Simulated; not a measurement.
# In2Tl2Se4, r2SCAN: a self-consistent calculation at fixed positions

Program: an electronic-structure code (development build), plane waves with its own PAW datasets. The cell is disordered. It was generated, and needn't be a real material.

## Input

Lengths are in Å, energies in eV and positions fractional. Keys for the starting density, mixing and convergence are left out.

```yaml
crystal:
  lattice:
    - [5.753258, -0.301973, 0.199506]
    - [1.345683, 6.108379, 0.082001]
    - [0.607588, 1.051342, 6.859562]
  atoms:
    - { symbol: In, position: [0.932023, 0.872404, 0.70957] }
    - { symbol: In, position: [0.243332, 0.487502, 0.495031] }
    - { symbol: Tl, position: [0.484439, 0.934486, 0.362775] }
    - { symbol: Tl, position: [0.789222, 0.323216, 0.400608] }
    - { symbol: Se, position: [0.488354, 0.630768, 0.811739] }
    - { symbol: Se, position: [0.348068, 0.099541, 0.830266] }
    - { symbol: Se, position: [0.985695, 0.777469, 0.156118] }
    - { symbol: Se, position: [0.75935, 0.217789, 0.986672] }
kpoints:
  mp_grid: { grid: [3, 3, 3], shift: [0.0, 0.5, 0.0] }
magnetization:
  spin_polarized: false
scf:
  occupations: { method: fermi_dirac }
  lower_state_search: "off"
hamiltonian:
  pseudopotentials: { kind: paw }
  xc: r2scan
basis:
  ecutwfc: 500
```

## Result

- Free energy: -56052.9734 eV per cell, -7006.6217 eV per atom (its zero depends on the PAW datasets)
- Energy extrapolated to zero smearing: -56052.8847 eV per cell
- Valence electrons: 116
- k-points at the start of the run: 14
- Spin: not polarised

Electrons near each atom are the smooth valence density's integral over a sphere (radii in Å: In 1.40, Tl 1.40, Se 1.40). The spheres may overlap, only waves up to 11 Å⁻¹ are summed, and the values aren't ionic charges.

| Atom | Electrons |
|---|---|
| In 1 | 11.24 |
| In 2 | 11.30 |
| Tl 3 | 11.18 |
| Tl 4 | 11.20 |
| Se 5 | 14.73 |
| Se 6 | 14.69 |
| Se 7 | 14.79 |
| Se 8 | 14.70 |

Long-wave Fourier components of the smooth valence density, as the integral over the cell of the density times exp(-iG·r), in electrons:

| h k l | d, Å | Re | Im |
|---|---|---|---|
| 0 0 1 | 6.828 | 4.87 | 11.0 |
| 0 1 0 | 6.087 | 9.00 | 3.96 |
| 1 0 0 | 5.665 | -4.99 | 5.68 |
| 0 1 1 | 4.966 | 12.7 | -0.07 |
| 1 0 1 | 4.558 | 11.8 | -5.32 |
| 1 1 0 | 4.489 | 12.4 | 10.0 |
| 0 1 -1 | 4.214 | 10.2 | -4.36 |
| 1 0 -1 | 4.186 | -9.35 | 25.0 |
| 1 1 1 | 4.127 | 18.0 | 2.98 |
| 1 -1 0 | 3.873 | -8.74 | -5.10 |
| 1 1 -1 | 3.462 | 2.70 | -3.21 |
| 1 -1 -1 | 3.436 | 5.93 | -34.3 |
| 0 0 2 | 3.414 | -5.12 | 20.6 |
| 1 -1 1 | 3.305 | -2.02 | 7.57 |

This state isn't known to be the ground state.
